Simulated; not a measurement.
# YRu2Si2, a composed functional: a self-consistent calculation at fixed positions

Program: an electronic-structure code (development build), plane waves with its own PAW datasets. The cell is a known structure type with other elements put in, then strained and with its atoms displaced. It was generated, and needn't be a real material.

## Input

Lengths are in Å, energies in eV and positions fractional. Keys for the starting density, mixing and convergence are left out.

```yaml
crystal:
  lattice:
    - [0.008089, 4.170907, 0.026066]
    - [4.170755, 0.008089, -0.05385]
    - [2.152111, 2.059154, -4.920933]
  atoms:
    - { symbol: "Y", position: [0.008357, 0.021322, 0.022685] }
    - { symbol: Ru, position: [0.716135, 0.343147, 0.454668] }
    - { symbol: Ru, position: [0.196797, 0.757792, 0.543076] }
    - { symbol: Si, position: [0.37613, 0.280356, 0.256819] }
    - { symbol: Si, position: [0.624293, 0.677438, 0.744684] }
kpoints:
  mp_grid: { grid: [3, 3, 2], shift: [0, 0, 0] }
magnetization:
  spin_polarized: false
scf:
  occupations: { method: fermi_dirac }
hamiltonian:
  pseudopotentials: { kind: paw }
  xc:
    exchange: pbe
    correlation: pbe
    exx: { coeff: 0.463, omega: 0.28 }
basis:
  ecutwfc: 420
```

## Result

The hybrid ran on the mesh above. Its free energy and density were then corrected to a 5×5×4 mesh, by adding the change that a PBE run showed between the two meshes.

- Free energy: -16893.5513 eV per cell, -3378.7103 eV per atom (its zero depends on the PAW datasets)
- Valence electrons: 51
- k-points at the start of the run: 10
- Spin: not polarised

Electrons near each atom are the smooth valence density's integral over a sphere (radii in Å: Y 1.40, Ru 1.40, Si 1.40). The spheres may overlap, only waves up to 11 Å⁻¹ are summed, and the values aren't ionic charges.

| Atom | Electrons |
|---|---|
| Y 1 | 8.80 |
| Ru 2 | 15.46 |
| Ru 3 | 15.67 |
| Si 4 | 4.27 |
| Si 5 | 3.85 |

Long-wave Fourier components of the smooth valence density, as its integral over the cell times exp(-iG·r), in electrons:

| h k l | d, Å | Re | Im |
|---|---|---|---|
| 0 0 1 | 4.905 | -17.8 | -1.35 |
| 0 1 1 | 3.873 | 2.68 | -2.20 |
| 1 0 0 | 3.856 | 5.46 | 0.01 |
| 1 0 1 | 3.821 | 8.93 | 0.15 |
| 0 1 0 | 3.803 | -0.47 | 0.89 |
| 1 1 1 | 2.955 | -12.5 | -0.70 |
| 1 -1 0 | 2.943 | -8.63 | -10.4 |
| 0 1 2 | 2.606 | 9.00 | -3.12 |
| 1 0 -1 | 2.589 | -0.09 | -1.06 |
| 1 0 2 | 2.558 | -2.52 | -3.69 |
| 1 -1 -1 | 2.554 | 18.1 | 9.85 |
| 0 1 -1 | 2.542 | 13.2 | -2.51 |
| 1 1 2 | 2.542 | 19.8 | -2.26 |
| 1 1 0 | 2.521 | 18.8 | -1.51 |

This state isn't known to be the ground state.
